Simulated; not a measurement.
# Sr2V2O6, r2SCAN: a self-consistent calculation at fixed positions

Program: an electronic-structure code (development build), plane waves with its own PAW datasets. The cell matches entry 1512119 of the Crystallography Open Database, at 0.964 times its volume per atom.

## Input

Lengths are in Å, energies in eV and positions fractional. Keys for the starting density, mixing and convergence are left out.

```yaml
crystal:
  lattice:
    - [3.79280476, 0.0, 3.79280476]
    - [0.0, 3.79280476, 0.0]
    - [3.79280476, 0.0, -3.79280476]
  atoms:
    - { symbol: Sr, position: [0.0, 0.5, 0.5], spin: 0.0 }
    - { symbol: Sr, position: [0.5, 0.5, 0.0], spin: 0.0 }
    - { symbol: V, position: [0.0, 0.0, 0.0], spin: 2.0 }
    - { symbol: V, position: [0.5, 0.0, 0.5], spin: 2.0 }
    - { symbol: O, position: [0.25, 0.0, 0.25], spin: 0.0 }
    - { symbol: O, position: [0.75, 0.0, 0.75], spin: 0.0 }
    - { symbol: O, position: [0.0, 0.5, 0.0], spin: 0.0 }
    - { symbol: O, position: [0.5, 0.5, 0.5], spin: 0.0 }
    - { symbol: O, position: [0.25, 0.0, 0.75], spin: 0.0 }
    - { symbol: O, position: [0.75, 0.0, 0.25], spin: 0.0 }
kpoints:
  mp_grid: { grid: [4, 5, 4], shift: [0.5, 0.0, 0.5] }
magnetization:
  spin_polarized: true
scf:
  occupations: { method: cold, width: 0.0461 }
hamiltonian:
  pseudopotentials: { kind: paw }
  xc: r2scan
basis:
  ecutwfc: 500
```

## Result

- Free energy: -16370.5702 eV per cell, -1637.0570 eV per atom (its zero depends on the PAW datasets)
- Energy extrapolated to zero smearing: -16370.5699 eV per cell
- Valence electrons: 82
- k-points at the start of the run: 9
- Spin: collinear
- Total spin moment of the cell: about 2.0 μB

Electrons near each atom are the smooth valence density's integral over a sphere (radii in Å: Sr 1.40, V 1.40, O 0.95). The spheres may overlap, only waves up to 11 Å⁻¹ are summed, and the values aren't ionic charges. The spin moments are the program's own, from other spheres that don't overlap.

| Atom | Electrons | Spin moment, μB |
|---|---|---|
| Sr 1 | 8.11 | 0.00 |
| Sr 2 | 8.11 | 0.00 |
| V 3 | 13.74 | 0.80 |
| V 4 | 13.74 | 0.80 |
| O 5 | 5.81 | -0.02 |
| O 6 | 5.81 | -0.02 |
| O 7 | 5.81 | -0.02 |
| O 8 | 5.81 | -0.02 |
| O 9 | 5.81 | -0.02 |
| O 10 | 5.81 | -0.02 |

Long-wave Fourier components of the smooth valence density, as its integral over the cell times exp(-iG·r), in electrons:

| h k l | d, Å | Re | Im |
|---|---|---|---|
| 1 0 1 | 3.793 | 17.2 | 0.00 |
| 0 1 0 | 3.793 | 17.2 | 0.00 |
| 1 0 -1 | 3.793 | 17.2 | 0.00 |
| 1 1 1 | 2.682 | 14.7 | 0.00 |
| 1 -1 1 | 2.682 | 14.7 | 0.00 |
| 2 0 0 | 2.682 | 14.7 | 0.00 |
| 0 0 2 | 2.682 | 14.7 | 0.00 |
| 1 1 -1 | 2.682 | 14.7 | 0.00 |
| 1 -1 -1 | 2.682 | 14.7 | 0.00 |
| 2 1 0 | 2.190 | -13.8 | 0.00 |
| 2 -1 0 | 2.190 | -13.8 | 0.00 |
| 0 1 2 | 2.190 | -13.8 | 0.00 |
| 0 1 -2 | 2.190 | -13.8 | 0.00 |
| 2 0 2 | 1.896 | 31.5 | 0.00 |

This state isn't known to be the ground state.
